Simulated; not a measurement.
# F6HfMnRb2, r2SCAN: a self-consistent calculation at fixed positions

Program: an electronic-structure code (development build), plane waves with its own PAW datasets. The cell is a known structure type with other elements put in, at an estimated volume. It was generated, and needn't be a real material.

## Input

Lengths are in Å, energies in eV and positions fractional. Keys for the starting density, mixing and convergence are left out.

```yaml
crystal:
  lattice:
    - [0.0, 4.287766, 4.287766]
    - [4.287766, 0.0, 4.287766]
    - [4.287766, 4.287766, 0.0]
  atoms:
    - { symbol: F, position: [0.785, 0.215, 0.215] }
    - { symbol: F, position: [0.215, 0.785, 0.215] }
    - { symbol: F, position: [0.215, 0.785, 0.785] }
    - { symbol: F, position: [0.785, 0.215, 0.785] }
    - { symbol: F, position: [0.215, 0.215, 0.785] }
    - { symbol: F, position: [0.785, 0.785, 0.215] }
    - { symbol: Hf, position: [0.5, 0.5, 0.5] }
    - { symbol: Mn, position: [0.0, 0.0, 0.0] }
    - { symbol: Rb, position: [0.25, 0.25, 0.25] }
    - { symbol: Rb, position: [0.75, 0.75, 0.75] }
kpoints:
  mp_grid: { grid: [4, 4, 4], shift: [0.0, 0.0, 0.0] }
magnetization:
  spin_polarized: false
scf:
  occupations: { method: fermi_dirac }
  lower_state_search: "off"
hamiltonian:
  pseudopotentials: { kind: paw }
  xc: r2scan
basis:
  ecutwfc: 500
```

## Result

- Free energy: -31056.2639 eV per cell, -3105.6264 eV per atom (its zero depends on the PAW datasets)
- Energy extrapolated to zero smearing: -31056.1055 eV per cell
- Valence electrons: 101
- k-points at the start of the run: 8
- Spin: not polarised

Electrons near each atom are the smooth valence density's integral over a sphere (radii in Å: F 0.96, Hf 1.40, Mn 1.40, Rb 1.40). The spheres may overlap, only waves up to 11 Å⁻¹ are summed, and the values aren't ionic charges.

| Atom | Electrons |
|---|---|
| F 1 | 6.77 |
| F 2 | 6.77 |
| F 3 | 6.77 |
| F 4 | 6.77 |
| F 5 | 6.77 |
| F 6 | 6.77 |
| Hf 7 | 23.72 |
| Mn 8 | 16.42 |
| Rb 9 | 7.48 |
| Rb 10 | 7.48 |

Long-wave Fourier components of the smooth valence density, as its integral over the cell times exp(-iG·r), in electrons:

| h k l | d, Å | Re | Im |
|---|---|---|---|
| 0 0 1 | 4.951 | -0.50 | 0.00 |
| 0 1 0 | 4.951 | -0.50 | 0.00 |
| 1 0 0 | 4.951 | -0.50 | 0.00 |
| 1 1 1 | 4.951 | -0.50 | 0.00 |
| 0 1 1 | 4.288 | 35.0 | 0.00 |
| 1 0 1 | 4.288 | 35.0 | 0.00 |
| 1 1 0 | 4.288 | 35.0 | 0.00 |
| 0 1 -1 | 3.032 | 27.4 | 0.00 |
| 1 0 -1 | 3.032 | 27.4 | 0.00 |
| 1 1 2 | 3.032 | 27.4 | 0.00 |
| 1 2 1 | 3.032 | 27.4 | 0.00 |
| 1 -1 0 | 3.032 | 27.4 | 0.00 |
| 2 1 1 | 3.032 | 27.4 | 0.00 |
| 0 1 2 | 2.586 | -8.02 | 0.00 |

This state isn't known to be the ground state.
